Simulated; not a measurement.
# Fe2, PBE with spin-orbit coupling: a self-consistent calculation at fixed positions

Program: an electronic-structure code (development build), plane waves with its own PAW datasets. The cell is a known structure type with other elements put in, at an estimated volume. It was generated, and needn't be a real material.

## Input

Lengths are in Å, energies in eV and positions fractional. Keys for the starting density, mixing and convergence are left out.

```yaml
crystal:
  lattice:
    - [3.46936423, 1.73468211, 1.73468211]
    - [1.73468211, 3.46936423, 1.73468211]
    - [1.73468211, 1.73468211, 3.46936423]
  atoms:
    - { symbol: Fe, position: [0.0, 0.0, 0.0], spin: 2.98, spin_axis: [0.0, 0.0, 1.0] }
    - { symbol: Fe, position: [0.5, 0.5, 0.5], spin: 2.98, spin_axis: [1.0, 0.0, 0.0] }
kpoints:
  mp_grid: { grid: [8, 8, 8], shift: [0.0, 0.0, 0.0] }
magnetization:
  noncollinear: true
  spin_orbit: true
scf:
  occupations: { method: fermi_dirac }
hamiltonian:
  pseudopotentials: { kind: paw_fr }
  xc: pbe
basis:
  ecutwfc: 420
```

## Result

The moments were held by a constraint that the input above leaves out: spin_locking {"lock_directions": true}.

- Free energy: -8961.1289 eV per cell, -4480.5645 eV per atom (its zero depends on the PAW datasets)
- Energy extrapolated to zero smearing: -8961.0724 eV per cell
- Valence electrons: 32
- k-points at the start of the run: 150
- Spin: spinor wavefunctions
- Total spin moment of the cell: about (0.7, 0.0, 0.7) μB

Electrons near each atom are the smooth valence density's integral over a sphere (radii in Å: Fe 1.40). The spheres may overlap, only waves up to 11 Å⁻¹ are summed, and the values aren't ionic charges. The spin moments are the program's own, under a smooth weight round each atom that overlaps its neighbours', so an atom can show some of a neighbour's spin and they needn't add up to the total.

| Atom | Electrons | Spin moment (x, y, z), μB |
|---|---|---|
| Fe 1 | 16.38 | 0.02, 0.00, 0.67 |
| Fe 2 | 16.38 | 0.67, 0.00, 0.02 |

Long-wave Fourier components of the smooth valence density, as its integral over the cell times exp(-iG·r), in electrons:

| h k l | d, Å | Re | Im |
|---|---|---|---|
| 0 1 1 | 2.003 | 16.7 | 0.00 |
| 1 0 1 | 2.003 | 16.7 | 0.00 |
| 1 1 0 | 2.003 | 16.7 | 0.00 |
| 2 2 2 | 2.003 | 16.7 | 0.00 |
| 1 1 2 | 1.735 | 14.3 | 0.00 |
| 1 2 1 | 1.735 | 14.3 | 0.00 |
| 2 1 1 | 1.735 | 14.3 | 0.00 |
| 0 1 -1 | 1.227 | 8.30 | 0.00 |
| 1 0 -1 | 1.227 | 8.30 | 0.00 |
| 1 -1 0 | 1.227 | 8.30 | 0.00 |
| 2 3 3 | 1.227 | 8.30 | 0.00 |
| 3 2 3 | 1.227 | 8.30 | 0.00 |
| 3 3 2 | 1.227 | 8.30 | 0.00 |
| 0 0 2 | 1.046 | 5.60 | 0.00 |
